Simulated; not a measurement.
# Ru2Ge2Tm, r2SCAN: a self-consistent calculation at fixed positions

Program: an electronic-structure code (development build), plane waves with its own PAW datasets. The cell is a known structure type with other elements put in, at an estimated volume. It was generated, and needn't be a real material.

## Input

Lengths are in Å, energies in eV and positions fractional. Keys for the starting density, mixing and convergence are left out.

```yaml
crystal:
  lattice:
    - [0.0, 4.204965, 0.0]
    - [4.204965, 0.0, 0.0]
    - [2.102483, 2.102483, -4.889357]
  atoms:
    - { symbol: Ru, position: [0.75, 0.25, 0.5] }
    - { symbol: Ru, position: [0.25, 0.75, 0.5] }
    - { symbol: Ge, position: [0.38, 0.38, 0.24] }
    - { symbol: Ge, position: [0.62, 0.62, 0.76] }
    - { symbol: Tm, position: [0.0, 0.0, 0.0] }
kpoints:
  mp_grid: { grid: [5, 5, 4], shift: [0.5, 0.5, 0.5] }
magnetization:
  spin_polarized: false
scf:
  occupations: { method: gaussian, width: 0.0256 }
  lower_state_search: standard
hamiltonian:
  pseudopotentials: { kind: paw }
  xc: r2scan
basis:
  ecutwfc: 500
```

## Result

- Free energy: -33311.9425 eV per cell, -6662.3885 eV per atom (its zero depends on the PAW datasets)
- Energy extrapolated to zero smearing: -33311.9386 eV per cell
- Valence electrons: 83
- k-points at the start of the run: 30
- Spin: not polarised

Electrons near each atom are the smooth valence density's integral over a sphere (radii in Å: Ru 1.40, Ge 1.40, Tm 1.40). The spheres may overlap, only waves up to 11 Å⁻¹ are summed, and the values aren't ionic charges.

| Atom | Electrons |
|---|---|
| Ru 1 | 15.39 |
| Ru 2 | 15.39 |
| Ge 3 | 13.56 |
| Ge 4 | 13.56 |
| Tm 5 | 20.84 |

Long-wave Fourier components of the smooth valence density, as its integral over the cell times exp(-iG·r), in electrons:

| h k l | d, Å | Re | Im |
|---|---|---|---|
| 0 0 1 | 4.889 | -5.42 | 0.00 |
| 0 1 0 | 3.863 | 1.85 | 0.00 |
| 0 1 1 | 3.863 | 1.85 | 0.00 |
| 1 0 0 | 3.863 | 1.85 | 0.00 |
| 1 0 1 | 3.863 | 1.85 | 0.00 |
| 1 1 1 | 2.973 | 15.8 | 0.00 |
| 1 -1 0 | 2.973 | 15.8 | 0.00 |
| 1 0 -1 | 2.576 | 25.6 | 0.00 |
| 0 1 2 | 2.576 | 25.6 | 0.00 |
| 0 1 -1 | 2.576 | 25.6 | 0.00 |
| 1 0 2 | 2.576 | 25.6 | 0.00 |
| 1 1 0 | 2.541 | 31.5 | 0.00 |
| 1 -1 -1 | 2.541 | 31.5 | 0.00 |
| 1 1 2 | 2.541 | 31.5 | 0.00 |

This state isn't known to be the ground state.
